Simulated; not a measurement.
# Br8Ba4, a composed functional: a self-consistent calculation at fixed positions

Program: an electronic-structure code (development build), plane waves with its own PAW datasets. The cell is a known structure type with other elements put in, at an estimated volume. It was generated, and needn't be a real material.

## Input

Lengths are in Å, energies in eV and positions fractional. Keys for the starting density, mixing and convergence are left out.

```yaml
crystal:
  lattice:
    - [8.175791, 0.0, 0.0]
    - [0.0, 4.917949, 0.0]
    - [0.0, 0.0, 9.793278]
  atoms:
    - { symbol: Br, position: [0.1504, 0.25, 0.413] }
    - { symbol: Br, position: [0.3496, 0.75, 0.913] }
    - { symbol: Br, position: [0.6504, 0.25, 0.087] }
    - { symbol: Br, position: [0.8496, 0.75, 0.587] }
    - { symbol: Ba, position: [0.2514, 0.25, 0.1209] }
    - { symbol: Ba, position: [0.2486, 0.75, 0.6209] }
    - { symbol: Ba, position: [0.7514, 0.25, 0.3791] }
    - { symbol: Ba, position: [0.7486, 0.75, 0.8791] }
    - { symbol: Br, position: [0.029, 0.25, 0.8392] }
    - { symbol: Br, position: [0.471, 0.75, 0.3392] }
    - { symbol: Br, position: [0.529, 0.25, 0.6608] }
    - { symbol: Br, position: [0.971, 0.75, 0.1608] }
kpoints:
  mp_grid: { grid: [3, 4, 2], shift: [0.0, 0.5, 0.0] }
magnetization:
  spin_polarized: false
scf:
  occupations: { method: fermi_dirac }
  lower_state_search: "off"
hamiltonian:
  pseudopotentials: { kind: paw }
  xc: { exchange: rpbe, correlation: lyp }
basis:
  ecutwfc: 420
```

## Result

- Free energy: -46157.6769 eV per cell, -3846.4731 eV per atom (its zero depends on the PAW datasets)
- Energy extrapolated to zero smearing: -46157.6769 eV per cell
- Valence electrons: 96
- k-points at the start of the run: 8
- Spin: not polarised

Electrons near each atom are the smooth valence density's integral over a sphere (radii in Å: Br 1.40, Ba 1.40). The spheres may overlap, only waves up to 11 Å⁻¹ are summed, and the values aren't ionic charges.

| Atom | Electrons |
|---|---|
| Br 1 | 6.20 |
| Br 2 | 6.20 |
| Br 3 | 6.20 |
| Br 4 | 6.20 |
| Ba 5 | 7.35 |
| Ba 6 | 7.35 |
| Ba 7 | 7.35 |
| Ba 8 | 7.35 |
| Br 9 | 6.14 |
| Br 10 | 6.14 |
| Br 11 | 6.14 |
| Br 12 | 6.14 |

Long-wave Fourier components of the smooth valence density, as its integral over the cell times exp(-iG·r), in electrons:

| h k l | d, Å | Re | Im |
|---|---|---|---|
| 1 0 1 | 6.276 | 0.36 | 0.00 |
| 1 0 -1 | 6.276 | 0.36 | 0.00 |
| 0 0 2 | 4.897 | 1.86 | 0.00 |
| 0 1 1 | 4.395 | -9.39 | 0.00 |
| 0 1 -1 | 4.395 | 9.39 | 0.00 |
| 1 0 2 | 4.201 | -5.48 | 0.00 |
| 1 0 -2 | 4.201 | 5.48 | 0.00 |
| 2 0 0 | 4.088 | -10.0 | 0.00 |
| 1 1 1 | 3.871 | -4.40 | 0.00 |
| 1 1 -1 | 3.871 | -4.40 | 0.00 |
| 1 -1 1 | 3.871 | 4.40 | 0.00 |
| 1 -1 -1 | 3.871 | 4.40 | 0.00 |
| 2 0 1 | 3.772 | -3.03 | 0.00 |
| 2 0 -1 | 3.772 | 3.03 | 0.00 |

This state isn't known to be the ground state.
